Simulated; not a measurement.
# Hf2Ga2O8, a composed functional: a self-consistent calculation at fixed positions

Program: an electronic-structure code (development build), plane waves with its own PAW datasets. The cell is a known structure type with other elements put in, at an estimated volume. It was generated, and needn't be a real material.

## Input

Lengths are in Å, energies in eV and positions fractional. Keys for the starting density, mixing and convergence are left out.

```yaml
crystal:
  lattice:
    - [-3.310885, 3.310885, 3.003951]
    - [3.310885, -3.310885, 3.003951]
    - [3.310885, 3.310885, -3.003951]
  atoms:
    - { symbol: Hf, position: [0.875, 0.125, 0.75] }
    - { symbol: Hf, position: [0.125, 0.875, 0.25] }
    - { symbol: Ga, position: [0.375, 0.625, 0.75] }
    - { symbol: Ga, position: [0.625, 0.375, 0.25] }
    - { symbol: O, position: [0.2603, 0.1948, 0.0655] }
    - { symbol: O, position: [0.1948, 0.6293, 0.9345] }
    - { symbol: O, position: [0.6293, 0.1948, 0.4345] }
    - { symbol: O, position: [0.1948, 0.2603, 0.5655] }
    - { symbol: O, position: [0.7397, 0.8052, 0.9345] }
    - { symbol: O, position: [0.8052, 0.7397, 0.4345] }
    - { symbol: O, position: [0.3707, 0.8052, 0.5655] }
    - { symbol: O, position: [0.8052, 0.3707, 0.0655] }
kpoints:
  mp_grid: { grid: [4, 4, 4], shift: [0.0, 0.0, 0.0] }
magnetization:
  spin_polarized: false
scf:
  occupations: { method: gaussian, width: 0.0801 }
  lower_state_search: "off"
hamiltonian:
  pseudopotentials: { kind: paw }
  xc: { exchange: pbe, correlation: pbe }
basis:
  ecutwfc: 420
```

## Result

- Free energy: -43549.7476 eV per cell, -3629.1456 eV per atom (its zero depends on the PAW datasets)
- Energy extrapolated to zero smearing: -43549.7280 eV per cell
- Valence electrons: 126
- k-points at the start of the run: 13
- Spin: not polarised

Electrons near each atom are the smooth valence density's integral over a sphere (radii in Å: Hf 1.40, Ga 1.40, O 0.95). The spheres may overlap, only waves up to 11 Å⁻¹ are summed, and the values aren't ionic charges.

| Atom | Electrons |
|---|---|
| Hf 1 | 24.13 |
| Hf 2 | 24.13 |
| Ga 3 | 16.11 |
| Ga 4 | 16.11 |
| O 5 | 5.86 |
| O 6 | 5.86 |
| O 7 | 5.86 |
| O 8 | 5.86 |
| O 9 | 5.86 |
| O 10 | 5.86 |
| O 11 | 5.86 |
| O 12 | 5.86 |

Long-wave Fourier components of the smooth valence density, as its integral over the cell times exp(-iG·r), in electrons:

| h k l | d, Å | Re | Im |
|---|---|---|---|
| 0 1 0 | 4.449 | 13.9 | 0.00 |
| 0 1 -1 | 4.449 | -13.9 | 0.00 |
| 1 0 0 | 4.449 | 13.9 | 0.00 |
| 1 0 -1 | 4.449 | 13.9 | 0.00 |
| 1 -1 1 | 3.311 | -61.5 | 0.00 |
| 1 -1 -1 | 3.311 | 61.5 | 0.00 |
| 0 1 1 | 2.656 | 0.53 | 0.00 |
| 0 1 -2 | 2.656 | -0.53 | 0.00 |
| 1 0 1 | 2.656 | -0.53 | 0.00 |
| 1 0 -2 | 2.656 | -0.53 | 0.00 |
| 1 -2 0 | 2.656 | -0.53 | 0.00 |
| 1 -2 1 | 2.656 | -0.53 | 0.00 |
| 2 -1 0 | 2.656 | -0.53 | 0.00 |
| 2 -1 -1 | 2.656 | 0.53 | 0.00 |

This state isn't known to be the ground state.
